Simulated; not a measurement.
# Rb2MoNaF6, r2SCAN: a self-consistent calculation at fixed positions

Program: an electronic-structure code (development build), plane waves with its own PAW datasets. The cell is strained, with displaced atoms. It was generated, and needn't be a real material.

## Input

Lengths are in Å, energies in eV and positions fractional. Keys for the starting density, mixing and convergence are left out.

```yaml
crystal:
  lattice:
    - [-0.00332, 4.185937, 4.198692]
    - [4.176633, 0.045295, 4.150077]
    - [4.324004, 4.284694, -0.102077]
  atoms:
    - { symbol: Rb, position: [0.250664, 0.247245, 0.253995] }
    - { symbol: Rb, position: [0.740495, 0.766138, 0.753592] }
    - { symbol: Mo, position: [0.04209, 0.980559, 0.978769] }
    - { symbol: Na, position: [0.477367, 0.521771, 0.499949] }
    - { symbol: F, position: [0.754759, 0.240323, 0.265249] }
    - { symbol: F, position: [0.209907, 0.742522, 0.268224] }
    - { symbol: F, position: [0.226219, 0.78605, 0.78435] }
    - { symbol: F, position: [0.764408, 0.219666, 0.794817] }
    - { symbol: F, position: [0.25037, 0.222901, 0.745314] }
    - { symbol: F, position: [0.777116, 0.770491, 0.224819] }
kpoints:
  mp_grid: { grid: [4, 4, 4], shift: [0.0, 0.5, 0.5] }
magnetization:
  spin_polarized: false
scf:
  occupations: { method: fermi_dirac, width: 0.0866 }
  lower_state_search: "off"
hamiltonian:
  pseudopotentials: { kind: paw }
  xc: r2scan
basis:
  ecutwfc: 500
```

## Result

- Free energy: -17877.9649 eV per cell, -1787.7965 eV per atom (its zero depends on the PAW datasets)
- Energy extrapolated to zero smearing: -17877.8225 eV per cell
- Valence electrons: 83
- k-points at the start of the run: 32
- Spin: not polarised

Electrons near each atom are the smooth valence density's integral over a sphere (radii in Å: Rb 1.40, Mo 1.40, Na 1.40, F 0.96). The spheres may overlap, only waves up to 11 Å⁻¹ are summed, and the values aren't ionic charges.

| Atom | Electrons |
|---|---|
| Rb 1 | 7.48 |
| Rb 2 | 7.48 |
| Mo 3 | 14.11 |
| Na 4 | 8.50 |
| F 5 | 6.73 |
| F 6 | 6.79 |
| F 7 | 6.99 |
| F 8 | 6.78 |
| F 9 | 6.82 |
| F 10 | 6.77 |

Long-wave Fourier components of the smooth valence density, as its integral over the cell times exp(-iG·r), in electrons:

| h k l | d, Å | Re | Im |
|---|---|---|---|
| 0 0 1 | 5.018 | 5.63 | 0.96 |
| 1 0 0 | 4.864 | 6.71 | -3.53 |
| 1 1 1 | 4.860 | 8.60 | -0.51 |
| 0 1 0 | 4.791 | 8.34 | 2.14 |
| 0 1 1 | 4.248 | 18.6 | 5.67 |
| 1 1 0 | 4.223 | 18.2 | 1.80 |
| 1 0 1 | 4.211 | 18.6 | 0.01 |
| 1 0 -1 | 3.049 | 11.5 | 1.00 |
| 1 1 2 | 3.042 | 13.1 | 7.58 |
| 0 1 -1 | 2.999 | 12.5 | -2.96 |
| 2 1 1 | 2.964 | 12.0 | -2.68 |
| 1 2 1 | 2.944 | 12.3 | 2.88 |
| 1 -1 0 | 2.941 | 11.1 | -2.79 |
| 0 1 2 | 2.611 | -2.03 | 4.24 |

This state isn't known to be the ground state.
